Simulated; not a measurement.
# Mn2Cs2C6N6, r2SCAN: a self-consistent calculation at fixed positions

Program: an electronic-structure code (development build), plane waves with its own PAW datasets. The cell is strained, with displaced atoms. It was generated, and needn't be a real material.

## Input

Lengths are in Å, energies in eV and positions fractional. Keys for the starting density, mixing and convergence are left out.

```yaml
crystal:
  lattice:
    - [0.016321, 5.186598, 5.174886]
    - [5.300163, -0.088615, 5.279822]
    - [5.309301, 5.300671, -0.097752]
  atoms:
    - { symbol: Mn, position: [0.010508, 0.005214, 0.988694] }
    - { symbol: Mn, position: [0.492062, 0.489208, 0.512919] }
    - { symbol: Cs, position: [0.248971, 0.252336, 0.273945] }
    - { symbol: Cs, position: [0.738952, 0.743103, 0.764647] }
    - { symbol: C, position: [0.665943, 0.317621, 0.340578] }
    - { symbol: C, position: [0.338837, 0.661104, 0.324886] }
    - { symbol: C, position: [0.308569, 0.684155, 0.674635] }
    - { symbol: C, position: [0.685786, 0.307375, 0.687817] }
    - { symbol: C, position: [0.31649, 0.327325, 0.68252] }
    - { symbol: C, position: [0.665276, 0.677803, 0.328495] }
    - { symbol: "N", position: [0.780196, 0.221561, 0.204691] }
    - { symbol: "N", position: [0.199472, 0.78416, 0.222295] }
    - { symbol: "N", position: [0.198079, 0.786103, 0.817379] }
    - { symbol: "N", position: [0.80259, 0.191754, 0.782251] }
    - { symbol: "N", position: [0.209671, 0.198156, 0.786028] }
    - { symbol: "N", position: [0.783504, 0.797244, 0.210566] }
kpoints:
  mp_grid: { grid: [3, 3, 3], shift: [0.5, 0.0, 0.5] }
magnetization:
  spin_polarized: false
scf:
  occupations: { method: fermi_dirac }
  lower_state_search: "off"
hamiltonian:
  pseudopotentials: { kind: paw }
  xc: r2scan
basis:
  ecutwfc: 500
```

## Result

- Free energy: -22997.4087 eV per cell, -1437.3380 eV per atom (its zero depends on the PAW datasets)
- Energy extrapolated to zero smearing: -22997.2528 eV per cell
- Valence electrons: 102
- k-points at the start of the run: 14
- Spin: not polarised

Electrons near each atom are the smooth valence density's integral over a sphere (radii in Å: Mn 1.40, Cs 1.40, C 1.06, N 1.02). The spheres may overlap, only waves up to 11 Å⁻¹ are summed, and the values aren't ionic charges.

| Atom | Electrons |
|---|---|
| Mn 1 | 14.20 |
| Mn 2 | 16.77 |
| Cs 3 | 6.66 |
| Cs 4 | 6.66 |
| C 5 | 4.45 |
| C 6 | 4.30 |
| C 7 | 4.14 |
| C 8 | 4.82 |
| C 9 | 4.44 |
| C 10 | 4.32 |
| N 11 | 5.16 |
| N 12 | 5.07 |
| N 13 | 5.04 |
| N 14 | 5.45 |
| N 15 | 5.17 |
| N 16 | 5.12 |

Long-wave Fourier components of the smooth valence density, as its integral over the cell times exp(-iG·r), in electrons:

| h k l | d, Å | Re | Im |
|---|---|---|---|
| 0 0 1 | 6.189 | -2.91 | 2.25 |
| 0 1 0 | 6.175 | -2.27 | -1.42 |
| 1 1 1 | 6.038 | -1.01 | -0.85 |
| 1 0 0 | 6.013 | -2.54 | -1.56 |
| 0 1 1 | 5.296 | 33.7 | 3.34 |
| 1 0 1 | 5.285 | 33.4 | 1.88 |
| 1 1 0 | 5.273 | 33.5 | 0.88 |
| 0 1 -1 | 3.807 | 24.7 | 1.15 |
| 1 1 2 | 3.750 | 25.1 | -0.79 |
| 1 2 1 | 3.740 | 25.2 | 1.44 |
| 1 0 -1 | 3.734 | 25.1 | -0.45 |
| 1 -1 0 | 3.732 | 25.0 | 0.16 |
| 2 1 1 | 3.663 | 24.7 | -0.11 |
| 1 0 2 | 3.225 | 0.43 | 1.24 |

This state isn't known to be the ground state.
